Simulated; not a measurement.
# Ti2Ge2Eu2, a composed functional: a self-consistent calculation at fixed positions

Program: an electronic-structure code (development build), plane waves with its own PAW datasets. The cell is a known structure type with other elements put in, then strained and with its atoms displaced. It was generated, and needn't be a real material.

## Input

Lengths are in Å, energies in eV and positions fractional. Keys for the starting density, mixing and convergence are left out.

```yaml
crystal:
  lattice:
    - [0.004532, 4.101249, 0.004366]
    - [4.112077, 0.004532, -0.016773]
    - [2.090177, 2.044593, -7.734647]
  atoms:
    - { symbol: Ti, position: [0.521177, 0.990538, 0.000782] }
    - { symbol: Ti, position: [0.033876, 0.551799, 0.989006] }
    - { symbol: Ge, position: [0.151246, 0.185313, 0.736381] }
    - { symbol: Ge, position: [0.85773, 0.896163, 0.275393] }
    - { symbol: Eu, position: [0.294422, 0.325537, 0.348138] }
    - { symbol: Eu, position: [0.658652, 0.658099, 0.634126] }
kpoints:
  mp_grid: { grid: [5, 5, 3], shift: [0.5, 0.5, 0.0] }
magnetization:
  spin_polarized: false
scf:
  occupations: { method: fermi_dirac }
  lower_state_search: "off"
hamiltonian:
  pseudopotentials: { kind: paw }
  xc:
    exchange: { pbe: { weight: 1.0, kappa: 0.506, mu: 0.2279 } }
    correlation: pbesol
basis:
  ecutwfc: 420
```

## Result

- Free energy: -31140.0153 eV per cell, -5190.0025 eV per atom (its zero depends on the PAW datasets)
- Energy extrapolated to zero smearing: -31139.1419 eV per cell
- Valence electrons: 86
- k-points at the start of the run: 38
- Spin: not polarised

Electrons near each atom are the smooth valence density's integral over a sphere (radii in Å: Ti 1.40, Ge 1.40, Eu 1.40). The spheres may overlap, only waves up to 11 Å⁻¹ are summed, and the values aren't ionic charges.

| Atom | Electrons |
|---|---|
| Ti 1 | 10.76 |
| Ti 2 | 10.78 |
| Ge 3 | 13.15 |
| Ge 4 | 13.14 |
| Eu 5 | 14.85 |
| Eu 6 | 14.88 |

Long-wave Fourier components of the smooth valence density, as its integral over the cell times exp(-iG·r), in electrons:

| h k l | d, Å | Re | Im |
|---|---|---|---|
| 0 0 1 | 7.728 | -0.30 | -0.24 |
| 0 1 1 | 3.982 | 6.79 | -2.79 |
| 1 0 0 | 3.966 | 3.58 | -2.53 |
| 0 1 0 | 3.966 | 1.76 | -0.73 |
| 1 0 1 | 3.962 | 5.37 | -3.31 |
| 0 0 2 | 3.864 | -9.43 | 2.15 |
| 0 1 2 | 3.227 | 4.24 | 10.3 |
| 1 0 -1 | 3.212 | 1.89 | 0.52 |
| 1 0 2 | 3.205 | 3.60 | 7.30 |
| 0 1 -1 | 3.201 | 3.71 | 7.18 |
| 1 1 1 | 2.907 | 22.6 | 2.42 |
| 1 -1 0 | 2.901 | 23.1 | 6.66 |
| 1 1 2 | 2.725 | -23.6 | -0.43 |
| 1 -1 -1 | 2.722 | -27.8 | -0.20 |

This state isn't known to be the ground state.
